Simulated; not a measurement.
# TbIn3, r2SCAN: a self-consistent calculation at fixed positions

Program: an electronic-structure code (development build), plane waves with its own PAW datasets. The cell is a known structure type with other elements put in, at an estimated volume. It was generated, and needn't be a real material.

## Input

Lengths are in Å, energies in eV and positions fractional. Keys for the starting density, mixing and convergence are left out.

```yaml
crystal:
  lattice:
    - [4.562187, 0.0, 0.0]
    - [0.0, 4.562187, 0.0]
    - [0.0, 0.0, 4.562187]
  atoms:
    - { symbol: Tb, position: [0.0, 0.0, 0.0] }
    - { symbol: In, position: [0.0, 0.5, 0.5] }
    - { symbol: In, position: [0.5, 0.0, 0.5] }
    - { symbol: In, position: [0.5, 0.5, 0.0] }
kpoints:
  mp_grid: { grid: [4, 4, 4], shift: [0.5, 0.5, 0.5] }
magnetization:
  spin_polarized: false
scf:
  occupations: { method: fermi_dirac }
hamiltonian:
  pseudopotentials: { kind: paw }
  xc: r2scan
basis:
  ecutwfc: 500
```

## Result

- Free energy: -26788.8547 eV per cell, -6697.2137 eV per atom (its zero depends on the PAW datasets)
- Energy extrapolated to zero smearing: -26788.7719 eV per cell
- Valence electrons: 58
- k-points at the start of the run: 32 (the crystal's symmetry wasn't imposed)
- Spin: not polarised

Electrons near each atom are the smooth valence density's integral over a sphere (radii in Å: Tb 1.40, In 1.40). The spheres may overlap, only waves up to 11 Å⁻¹ are summed, and the values aren't ionic charges.

| Atom | Electrons |
|---|---|
| Tb 1 | 16.88 |
| In 2 | 11.51 |
| In 3 | 11.51 |
| In 4 | 11.51 |

Long-wave Fourier components of the smooth valence density, as its integral over the cell times exp(-iG·r), in electrons:

| h k l | d, Å | Re | Im |
|---|---|---|---|
| 0 0 1 | 4.562 | 4.89 | 0.00 |
| 0 1 0 | 4.562 | 4.89 | 0.00 |
| 1 0 0 | 4.562 | 4.89 | 0.00 |
| 0 1 1 | 3.226 | 4.09 | 0.00 |
| 0 1 -1 | 3.226 | 4.10 | 0.00 |
| 1 0 1 | 3.226 | 4.09 | 0.00 |
| 1 0 -1 | 3.226 | 4.10 | 0.00 |
| 1 1 0 | 3.226 | 4.10 | 0.00 |
| 1 -1 0 | 3.226 | 4.09 | 0.00 |
| 1 1 1 | 2.634 | 30.3 | 0.00 |
| 1 1 -1 | 2.634 | 30.3 | 0.00 |
| 1 -1 1 | 2.634 | 30.3 | 0.00 |
| 1 -1 -1 | 2.634 | 30.3 | 0.00 |
| 0 0 2 | 2.281 | 25.9 | 0.00 |

This state isn't known to be the ground state.
